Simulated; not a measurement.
# P4O12, PBE: a self-consistent calculation at fixed positions

Program: an electronic-structure code (development build), plane waves with its own PAW datasets. The cell is a known structure type with other elements put in, at an estimated volume. It was generated, and needn't be a real material.

## Input

Lengths are in Å, energies in eV and positions fractional. Keys for the starting density, mixing and convergence are left out.

```yaml
crystal:
  lattice:
    - [5.775172, 0.0, 0.0]
    - [0.0, 6.199923, 0.0]
    - [0.0, 0.0, 3.949013]
  atoms:
    - { symbol: P, position: [0.367, 0.25, 0.059] }
    - { symbol: P, position: [0.133, 0.75, 0.559] }
    - { symbol: P, position: [0.867, 0.25, 0.441] }
    - { symbol: P, position: [0.633, 0.75, 0.941] }
    - { symbol: O, position: [0.525, 0.25, 0.584] }
    - { symbol: O, position: [0.975, 0.75, 0.084] }
    - { symbol: O, position: [0.025, 0.25, 0.916] }
    - { symbol: O, position: [0.475, 0.75, 0.416] }
    - { symbol: O, position: [0.166, 0.066, 0.377] }
    - { symbol: O, position: [0.334, 0.934, 0.877] }
    - { symbol: O, position: [0.666, 0.434, 0.123] }
    - { symbol: O, position: [0.834, 0.566, 0.623] }
    - { symbol: O, position: [0.834, 0.934, 0.623] }
    - { symbol: O, position: [0.666, 0.066, 0.123] }
    - { symbol: O, position: [0.334, 0.566, 0.877] }
    - { symbol: O, position: [0.166, 0.434, 0.377] }
kpoints:
  mp_grid: { grid: [3, 3, 5], shift: [0.5, 0.5, 0.0] }
magnetization:
  spin_polarized: false
scf:
  occupations: { method: cold, width: 0.1957 }
  lower_state_search: "off"
hamiltonian:
  pseudopotentials: { kind: paw }
  xc: pbe
basis:
  ecutwfc: 420
```

## Result

- Free energy: -9797.6461 eV per cell, -612.3529 eV per atom (its zero depends on the PAW datasets)
- Energy extrapolated to zero smearing: -9797.6459 eV per cell
- Valence electrons: 92
- k-points at the start of the run: 12
- Spin: not polarised

Electrons near each atom are the smooth valence density's integral over a sphere (radii in Å: P 1.39, O 0.95). The spheres may overlap, only waves up to 11 Å⁻¹ are summed, and the values aren't ionic charges.

| Atom | Electrons |
|---|---|
| P 1 | 4.73 |
| P 2 | 4.73 |
| P 3 | 4.73 |
| P 4 | 4.73 |
| O 5 | 5.45 |
| O 6 | 5.45 |
| O 7 | 5.45 |
| O 8 | 5.45 |
| O 9 | 5.49 |
| O 10 | 5.49 |
| O 11 | 5.49 |
| O 12 | 5.49 |
| O 13 | 5.49 |
| O 14 | 5.49 |
| O 15 | 5.49 |
| O 16 | 5.49 |

Long-wave Fourier components of the smooth valence density, as its integral over the cell times exp(-iG·r), in electrons:

| h k l | d, Å | Re | Im |
|---|---|---|---|
| 0 1 1 | 3.331 | -3.66 | 0.00 |
| 0 1 -1 | 3.331 | 3.66 | 0.00 |
| 1 0 1 | 3.260 | -1.86 | 0.00 |
| 1 0 -1 | 3.260 | -1.86 | 0.00 |
| 0 2 0 | 3.100 | -0.02 | 0.00 |
| 2 0 0 | 2.888 | -1.01 | 0.00 |
| 1 1 1 | 2.885 | 2.52 | 0.00 |
| 1 1 -1 | 2.885 | 2.52 | 0.00 |
| 1 -1 1 | 2.885 | -2.52 | 0.00 |
| 1 -1 -1 | 2.885 | -2.52 | 0.00 |
| 2 1 0 | 2.618 | -11.9 | 0.00 |
| 2 -1 0 | 2.618 | 11.9 | 0.00 |
| 2 0 1 | 2.331 | -14.0 | 0.00 |
| 2 0 -1 | 2.331 | 14.0 | 0.00 |

This state isn't known to be the ground state.
